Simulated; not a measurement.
# Sr2Au2Sn2, PBE: a self-consistent calculation at fixed positions

Program: an electronic-structure code (development build), plane waves with its own PAW datasets. The cell is a known structure type with other elements put in, at an estimated volume, with no exact symmetry. It was generated, and needn't be a real material.

## Input

Lengths are in Å, energies in eV and positions fractional. Keys for the starting density, mixing and convergence are left out.

```yaml
crystal:
  lattice:
    - [2.37867818, 4.1262283, 0.01056286]
    - [-2.37518567, 4.12421183, 0.00432754]
    - [0.0112831, 0.0155568, 8.79534246]
  atoms:
    - { symbol: Sr, position: [0.316419, 0.353481, 0.240252] }
    - { symbol: Sr, position: [0.624311, 0.695438, 0.757855] }
    - { symbol: Au, position: [0.002522, 0.989303, 0.999091] }
    - { symbol: Au, position: [0.012543, 0.004246, 0.498704] }
    - { symbol: Sn, position: [0.350082, 0.317037, 0.75146] }
    - { symbol: Sn, position: [0.678819, 0.667423, 0.2502] }
kpoints:
  mp_grid: { grid: [5, 5, 2], shift: [0.5, 0.0, 0.0] }
magnetization:
  spin_polarized: false
scf:
  occupations: { method: fermi_dirac, width: 0.114 }
  lower_state_search: "off"
hamiltonian:
  pseudopotentials: { kind: paw }
  xc: pbe
basis:
  ecutwfc: 420
```

## Result

- Free energy: -45432.7198 eV per cell, -7572.1200 eV per atom (its zero depends on the PAW datasets)
- Energy extrapolated to zero smearing: -45432.6106 eV per cell
- Valence electrons: 86
- k-points at the start of the run: 26
- Spin: not polarised

Electrons near each atom are the smooth valence density's integral over a sphere (radii in Å: Sr 1.40, Au 1.40, Sn 1.40). The spheres may overlap, only waves up to 11 Å⁻¹ are summed, and the values aren't ionic charges.

| Atom | Electrons |
|---|---|
| Sr 1 | 8.28 |
| Sr 2 | 8.30 |
| Au 3 | 17.68 |
| Au 4 | 17.65 |
| Sn 5 | 12.35 |
| Sn 6 | 12.34 |

Long-wave Fourier components of the smooth valence density, as its integral over the cell times exp(-iG·r), in electrons:

| h k l | d, Å | Re | Im |
|---|---|---|---|
| 0 0 1 | 8.795 | 1.09 | -0.04 |
| 0 0 2 | 4.398 | -4.23 | 0.48 |
| 1 1 0 | 4.125 | 12.6 | -0.52 |
| 1 0 0 | 4.120 | 11.8 | -1.76 |
| 0 1 0 | 4.117 | 14.1 | 1.05 |
| 1 1 1 | 3.740 | -6.28 | 3.29 |
| 1 0 1 | 3.737 | 6.74 | -2.64 |
| 0 1 -1 | 3.730 | -7.49 | -1.17 |
| 1 1 -1 | 3.730 | 5.74 | 1.31 |
| 0 1 1 | 3.728 | 6.75 | 3.56 |
| 1 0 -1 | 3.726 | -7.45 | 3.97 |
| 1 1 2 | 3.014 | 37.1 | -0.55 |
| 1 0 2 | 3.013 | 36.2 | -0.82 |
| 0 1 -2 | 3.006 | 35.9 | -0.26 |

This state isn't known to be the ground state.
